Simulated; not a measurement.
# O6H6Y2, a composed functional: a self-consistent calculation at fixed positions

Program: an electronic-structure code (development build), plane waves with its own PAW datasets. The cell is strained, with displaced atoms. It was generated, and needn't be a real material.

## Input

Lengths are in Å, energies in eV and positions fractional. Keys for the starting density, mixing and convergence are left out.

```yaml
crystal:
  lattice:
    - [6.147468, -0.048766, 0.037456]
    - [-3.115966, 5.436148, -0.093576]
    - [0.021201, -0.048921, 3.468615]
  atoms:
    - { symbol: O, position: [0.415615, 0.323577, 0.26119] }
    - { symbol: O, position: [0.071012, 0.382996, 0.766722] }
    - { symbol: O, position: [0.699197, 0.090902, 0.229987] }
    - { symbol: O, position: [0.584552, 0.682148, 0.732465] }
    - { symbol: O, position: [0.915471, 0.590663, 0.249125] }
    - { symbol: O, position: [0.307046, 0.921698, 0.762355] }
    - { symbol: H, position: [0.235985, 0.134147, 0.235053] }
    - { symbol: H, position: [0.123253, 0.257372, 0.732309] }
    - { symbol: H, position: [0.849502, 0.110682, 0.266149] }
    - { symbol: H, position: [0.743837, 0.854311, 0.727664] }
    - { symbol: H, position: [0.875758, 0.726689, 0.280445] }
    - { symbol: H, position: [0.157776, 0.914955, 0.76206] }
    - { symbol: "Y", position: [0.334593, 0.664214, 0.254956] }
    - { symbol: "Y", position: [0.691669, 0.338553, 0.705961] }
kpoints:
  mp_grid: { grid: [4, 4, 5], shift: [0.0, 0.0, 0.0] }
magnetization:
  spin_polarized: false
scf:
  occupations: { method: tetrahedron }
  lower_state_search: "off"
hamiltonian:
  pseudopotentials: { kind: paw }
  xc: { exchange: slater, correlation: pbe }
basis:
  ecutwfc: 420
```

## Result

- Free energy: -10790.3740 eV per cell, -770.7410 eV per atom (its zero depends on the PAW datasets)
- Valence electrons: 64
- k-points at the start of the run: 42
- Spin: not polarised

Electrons near each atom are the smooth valence density's integral over a sphere (radii in Å: O 0.95, H 0.66, Y 1.40). The spheres may overlap, only waves up to 11 Å⁻¹ are summed, and the values aren't ionic charges.

| Atom | Electrons |
|---|---|
| O 1 | 5.66 |
| O 2 | 5.81 |
| O 3 | 5.91 |
| O 4 | 5.77 |
| O 5 | 5.82 |
| O 6 | 5.86 |
| H 7 | 0.70 |
| H 8 | 0.98 |
| H 9 | 1.32 |
| H 10 | 0.90 |
| H 11 | 0.96 |
| H 12 | 1.26 |
| Y 13 | 8.99 |
| Y 14 | 9.12 |

Long-wave Fourier components of the smooth valence density, as its integral over the cell times exp(-iG·r), in electrons:

| h k l | d, Å | Re | Im |
|---|---|---|---|
| 0 1 0 | 5.410 | -10.7 | -1.07 |
| 1 -1 0 | 5.380 | -11.0 | 0.81 |
| 1 0 0 | 5.309 | -8.80 | 1.05 |
| 0 0 1 | 3.467 | -1.41 | -0.22 |
| 1 -2 0 | 3.132 | 0.64 | -0.96 |
| 1 1 0 | 3.090 | 2.11 | -2.43 |
| 2 -1 0 | 3.073 | -1.83 | -1.96 |
| 0 1 -1 | 2.957 | 0.40 | -0.50 |
| 1 -1 1 | 2.947 | 0.16 | 1.20 |
| 1 0 -1 | 2.908 | 1.74 | -2.16 |
| 1 0 1 | 2.899 | 0.90 | -0.70 |
| 0 1 1 | 2.883 | 2.64 | 1.23 |
| 1 -1 -1 | 2.883 | -1.44 | 1.35 |
| 0 2 0 | 2.705 | -4.22 | 0.14 |

This state isn't known to be the ground state.
